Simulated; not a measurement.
# TiAs2S6K2, r2SCAN: a self-consistent calculation at fixed positions

Program: an electronic-structure code (development build), plane waves with its own PAW datasets. The cell is a known structure type with other elements put in, at an estimated volume. It was generated, and needn't be a real material.

## Input

Lengths are in Å, energies in eV and positions fractional. Keys for the starting density, mixing and convergence are left out.

```yaml
crystal:
  lattice:
    - [3.362101, 5.823327, 0.0]
    - [-3.362101, 5.823327, 0.0]
    - [0.0, 0.0, 7.211725]
  atoms:
    - { symbol: Ti, position: [0.0, 0.0, 0.0], spin: 1.0 }
    - { symbol: As, position: [0.3333, 0.3334, 0.0665] }
    - { symbol: As, position: [0.6667, 0.6666, 0.9335] }
    - { symbol: S, position: [0.1163, 0.2205, 0.2262] }
    - { symbol: S, position: [0.6632, 0.1163, 0.2262] }
    - { symbol: S, position: [0.2205, 0.6632, 0.2262] }
    - { symbol: S, position: [0.8837, 0.7795, 0.7738] }
    - { symbol: S, position: [0.3368, 0.8837, 0.7738] }
    - { symbol: S, position: [0.7795, 0.3368, 0.7738] }
    - { symbol: K, position: [0.3333, 0.3334, 0.6033] }
    - { symbol: K, position: [0.6667, 0.6666, 0.3967] }
kpoints:
  mp_grid: { grid: [3, 3, 3], shift: [0.0, 0.0, 0.5] }
magnetization:
  spin_polarized: true
scf:
  occupations: { method: fermi_dirac }
hamiltonian:
  pseudopotentials: { kind: paw }
  xc: r2scan
basis:
  ecutwfc: 500
```

## Result

- Free energy: -20763.7426 eV per cell, -1887.6130 eV per atom (its zero depends on the PAW datasets)
- Energy extrapolated to zero smearing: -20763.7394 eV per cell
- Valence electrons: 96
- k-points at the start of the run: 14
- Spin: collinear, with every site's spin moment under 0.01 μB

Electrons near each atom are the smooth valence density's integral over a sphere (radii in Å: Ti 1.40, As 1.40, S 1.32, K 1.40). The spheres may overlap, only waves up to 11 Å⁻¹ are summed, and the values aren't ionic charges.

| Atom | Electrons |
|---|---|
| Ti 1 | 10.55 |
| As 2 | 14.15 |
| As 3 | 14.15 |
| S 4 | 5.33 |
| S 5 | 5.33 |
| S 6 | 5.33 |
| S 7 | 5.33 |
| S 8 | 5.33 |
| S 9 | 5.33 |
| K 10 | 7.82 |
| K 11 | 7.82 |

Long-wave Fourier components of the smooth valence density, as its integral over the cell times exp(-iG·r), in electrons:

| h k l | d, Å | Re | Im |
|---|---|---|---|
| 0 0 1 | 7.212 | 27.9 | 0.00 |
| 0 1 0 | 5.823 | -6.46 | 0.00 |
| 1 0 0 | 5.823 | -6.44 | 0.00 |
| 1 1 0 | 5.823 | -6.44 | 0.00 |
| 0 1 1 | 4.531 | -4.35 | 0.00 |
| 0 1 -1 | 4.531 | 11.9 | 0.00 |
| 1 0 1 | 4.531 | -4.34 | 0.00 |
| 1 0 -1 | 4.531 | 11.9 | 0.00 |
| 1 1 1 | 4.531 | 11.9 | 0.00 |
| 1 1 -1 | 4.531 | -4.34 | 0.00 |
| 0 0 2 | 3.606 | 6.42 | 0.00 |
| 1 -1 0 | 3.362 | 33.0 | 0.00 |
| 1 2 0 | 3.362 | 33.0 | 0.00 |
| 2 1 0 | 3.362 | 33.0 | 0.00 |

This state isn't known to be the ground state.
